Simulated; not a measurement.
# LuCu5, PBE: a self-consistent calculation at fixed positions

Program: an electronic-structure code (development build), plane waves with its own PAW datasets. The cell is strained, with displaced atoms. It was generated, and needn't be a real material.

## Input

Lengths are in Å, energies in eV and positions fractional. Keys for the starting density, mixing and convergence are left out.

```yaml
crystal:
  lattice:
    - [-0.051376, 3.645869, 3.492262]
    - [3.633457, -0.123004, 3.56389]
    - [3.426077, 3.510118, 0.084375]
  atoms:
    - { symbol: Lu, position: [0.957696, 0.925336, 0.069388] }
    - { symbol: Cu, position: [0.576318, 0.550687, 0.762136], spin: 1, spin_axis: [-0.25649, 0.7155, 0.64983] }
    - { symbol: Cu, position: [0.084511, 0.652109, 0.672345], spin: 1, spin_axis: [-0.33549, 0.79977, -0.49781] }
    - { symbol: Cu, position: [0.617867, 0.603761, 0.209386], spin: 1, spin_axis: [0.60894, -0.135, 0.78164] }
    - { symbol: Cu, position: [0.581764, 0.11533, 0.64422], spin: 1, spin_axis: [-0.25731, 0.78122, 0.56875] }
    - { symbol: Cu, position: [0.307383, 0.148306, 0.309963], spin: 1, spin_axis: [-0.59676, -0.80175, 0.03268] }
kpoints:
  mp_grid: { grid: [4, 4, 5], shift: [0.0, 0.0, 0.0] }
magnetization:
  noncollinear: true
  spin_orbit: false
scf:
  occupations: { method: fermi_dirac }
hamiltonian:
  pseudopotentials: { kind: paw }
  xc: pbe
basis:
  ecutwfc: 420
```

## Result

- Free energy: -47858.4370 eV per cell, -7976.4062 eV per atom (its zero depends on the PAW datasets)
- Energy extrapolated to zero smearing: -47858.3814 eV per cell
- Valence electrons: 120
- k-points at the start of the run: 80
- Spin: spinor wavefunctions, with every site's spin moment under 0.01 μB

Electrons near each atom are the smooth valence density's integral over a sphere (radii in Å: Lu 1.40, Cu 1.40). The spheres may overlap, only waves up to 11 Å⁻¹ are summed, and the values aren't ionic charges.

| Atom | Electrons |
|---|---|
| Lu 1 | 22.99 |
| Cu 2 | 18.70 |
| Cu 3 | 18.74 |
| Cu 4 | 18.82 |
| Cu 5 | 18.65 |
| Cu 6 | 18.46 |

Long-wave Fourier components of the smooth valence density, as the integral over the cell of the density times exp(-iG·r), in electrons:

| h k l | d, Å | Re | Im |
|---|---|---|---|
| 0 1 0 | 4.261 | 1.97 | 13.6 |
| 1 0 0 | 4.145 | -13.2 | 8.34 |
| 1 1 1 | 4.076 | -4.22 | 3.23 |
| 0 0 1 | 3.945 | -0.36 | 4.12 |
| 1 0 1 | 3.632 | 9.14 | 8.10 |
| 0 1 1 | 3.546 | -2.45 | -1.77 |
| 1 1 0 | 3.483 | 6.07 | 12.0 |
| 1 -1 0 | 2.634 | 24.1 | -26.5 |
| 1 2 1 | 2.542 | 22.6 | 1.11 |
| 2 1 1 | 2.522 | 23.0 | 1.02 |
| 0 1 -1 | 2.507 | 9.26 | 27.3 |
| 1 1 2 | 2.451 | 35.0 | 7.47 |
| 1 0 -1 | 2.431 | 19.5 | 12.8 |
| 1 -1 1 | 2.228 | 23.2 | -26.2 |

This state isn't known to be the ground state.
